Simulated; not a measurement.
# Ni4Dy4Sn4, a composed functional: a self-consistent calculation at fixed positions

Program: an electronic-structure code (development build), plane waves with its own PAW datasets. The cell is strained, with displaced atoms. It was generated, and needn't be a real material.

## Input

Lengths are in Å, energies in eV and positions fractional. Keys for the starting density, mixing and convergence are left out.

```yaml
crystal:
  lattice:
    - [7.028768, 0.007666, 0.008309]
    - [0.004797, 4.413525, 0.00894]
    - [0.008938, 0.015369, 7.451278]
  atoms:
    - { symbol: Ni, position: [0.204043, 0.255856, 0.091445] }
    - { symbol: Ni, position: [0.299469, 0.738746, 0.582528] }
    - { symbol: Ni, position: [0.698639, 0.251872, 0.409925] }
    - { symbol: Ni, position: [0.805444, 0.760457, 0.92182] }
    - { symbol: Dy, position: [0.005336, 0.25563, 0.712314] }
    - { symbol: Dy, position: [0.491513, 0.744149, 0.198646] }
    - { symbol: Dy, position: [0.511623, 0.23631, 0.799781] }
    - { symbol: Dy, position: [0.004372, 0.758576, 0.2984] }
    - { symbol: Sn, position: [0.302125, 0.239789, 0.404128] }
    - { symbol: Sn, position: [0.202977, 0.742472, 0.914924] }
    - { symbol: Sn, position: [0.80906, 0.254122, 0.097163] }
    - { symbol: Sn, position: [0.689029, 0.751636, 0.590569] }
kpoints:
  mp_grid: { grid: [3, 4, 3], shift: [0.0, 0.0, 0.0] }
magnetization:
  spin_polarized: false
scf:
  occupations: { method: fermi_dirac }
  lower_state_search: "off"
hamiltonian:
  pseudopotentials: { kind: paw }
  xc: { exchange: { slater: 0.38, b88: 0.62 }, correlation: lyp }
basis:
  ecutwfc: 420
```

## Result

- Free energy: -89071.7905 eV per cell, -7422.6492 eV per atom (its zero depends on the PAW datasets)
- Energy extrapolated to zero smearing: -89070.2524 eV per cell
- Valence electrons: 208
- k-points at the start of the run: 19
- Spin: not polarised

Electrons near each atom are the smooth valence density's integral over a sphere (radii in Å: Ni 1.38, Dy 1.40, Sn 1.40). The spheres may overlap, only waves up to 11 Å⁻¹ are summed, and the values aren't ionic charges.

| Atom | Electrons |
|---|---|
| Ni 1 | 17.85 |
| Ni 2 | 17.76 |
| Ni 3 | 17.78 |
| Ni 4 | 17.75 |
| Dy 5 | 18.02 |
| Dy 6 | 18.04 |
| Dy 7 | 18.03 |
| Dy 8 | 18.04 |
| Sn 9 | 12.61 |
| Sn 10 | 12.61 |
| Sn 11 | 12.61 |
| Sn 12 | 12.57 |

Long-wave Fourier components of the smooth valence density, as its integral over the cell times exp(-iG·r), in electrons:

| h k l | d, Å | Re | Im |
|---|---|---|---|
| 0 0 1 | 7.451 | 1.98 | -2.71 |
| 1 0 0 | 7.029 | -0.41 | -1.68 |
| 1 0 1 | 5.119 | 9.22 | 0.26 |
| 1 0 -1 | 5.107 | 12.8 | 0.72 |
| 0 1 0 | 4.413 | 0.24 | 0.01 |
| 0 1 1 | 3.804 | 4.19 | 0.09 |
| 0 1 -1 | 3.791 | -3.42 | -0.71 |
| 1 1 0 | 3.741 | 1.59 | 1.87 |
| 1 -1 0 | 3.734 | -2.28 | 2.38 |
| 0 0 2 | 3.726 | -4.42 | 0.55 |
| 2 0 0 | 3.514 | -20.0 | -0.82 |
| 1 1 1 | 3.350 | -19.2 | -1.47 |
| 1 -1 -1 | 3.341 | 19.8 | 3.50 |
| 1 1 -1 | 3.337 | -17.8 | 3.33 |

This state isn't known to be the ground state.
